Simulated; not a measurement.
# O7Be4Te, PBE: a self-consistent calculation at fixed positions

Program: an electronic-structure code (development build), plane waves with its own PAW datasets. The cell matches entry 2106455 of the Crystallography Open Database, at 1.029 times its volume per atom.

## Input

Lengths are in Å, energies in eV and positions fractional. Keys for the starting density, mixing and convergence are left out.

```yaml
crystal:
  lattice:
    - [0.0, 3.825098, 3.825098]
    - [3.825098, 0.0, 3.825098]
    - [3.825098, 3.825098, 0.0]
  atoms:
    - { symbol: O, position: [0.75, 0.75, 0.75] }
    - { symbol: O, position: [0.7468, 0.2532, 0.2532] }
    - { symbol: O, position: [0.7468, 0.2532, 0.7468] }
    - { symbol: O, position: [0.2532, 0.7468, 0.7468] }
    - { symbol: O, position: [0.2532, 0.7468, 0.2532] }
    - { symbol: O, position: [0.7468, 0.7468, 0.2532] }
    - { symbol: O, position: [0.2532, 0.2532, 0.7468] }
    - { symbol: Be, position: [0.627, 0.627, 0.627] }
    - { symbol: Be, position: [0.119, 0.627, 0.627] }
    - { symbol: Be, position: [0.627, 0.627, 0.119] }
    - { symbol: Be, position: [0.627, 0.119, 0.627] }
    - { symbol: Te, position: [0.0, 0.0, 0.0] }
kpoints:
  mp_grid: { grid: [4, 4, 4], shift: [0.0, 0.0, 0.0] }
magnetization:
  spin_polarized: false
scf:
  occupations: { method: fermi_dirac }
  lower_state_search: "off"
hamiltonian:
  pseudopotentials: { kind: paw }
  xc: pbe
basis:
  ecutwfc: 420
```

## Result

- Free energy: -11331.4159 eV per cell, -944.2847 eV per atom (its zero depends on the PAW datasets)
- Energy extrapolated to zero smearing: -11331.4158 eV per cell
- Valence electrons: 66
- k-points at the start of the run: 8
- Spin: not polarised

Electrons near each atom are the smooth valence density's integral over a sphere (radii in Å: O 0.95, Be 1.31, Te 1.40). The spheres may overlap, only waves up to 11 Å⁻¹ are summed, and the values aren't ionic charges.

| Atom | Electrons |
|---|---|
| O 1 | 5.95 |
| O 2 | 5.86 |
| O 3 | 5.86 |
| O 4 | 5.86 |
| O 5 | 5.86 |
| O 6 | 5.86 |
| O 7 | 5.86 |
| Be 8 | 4.35 |
| Be 9 | 4.35 |
| Be 10 | 4.35 |
| Be 11 | 4.35 |
| Te 12 | 15.17 |

Long-wave Fourier components of the smooth valence density, as the integral over the cell of the density times exp(-iG·r), in electrons:

| h k l | d, Å | Re | Im |
|---|---|---|---|
| 0 1 0 | 4.417 | 9.72 | 6.73 |
| 1 0 0 | 4.417 | 9.72 | 6.73 |
| 1 1 1 | 4.417 | 9.72 | -6.73 |
| 0 0 1 | 4.417 | 9.72 | 6.73 |
| 0 1 1 | 3.825 | 15.7 | 0.00 |
| 1 0 1 | 3.825 | 15.7 | 0.00 |
| 1 1 0 | 3.825 | 15.7 | 0.00 |
| 1 1 2 | 2.705 | 4.08 | 0.00 |
| 1 2 1 | 2.705 | 4.08 | 0.00 |
| 1 -1 0 | 2.705 | 4.08 | 0.00 |
| 2 1 1 | 2.705 | 4.08 | 0.00 |
| 0 1 -1 | 2.705 | 4.08 | 0.00 |
| 1 0 -1 | 2.705 | 4.08 | 0.00 |
| 1 2 2 | 2.307 | 7.70 | 3.44 |

This state isn't known to be the ground state.
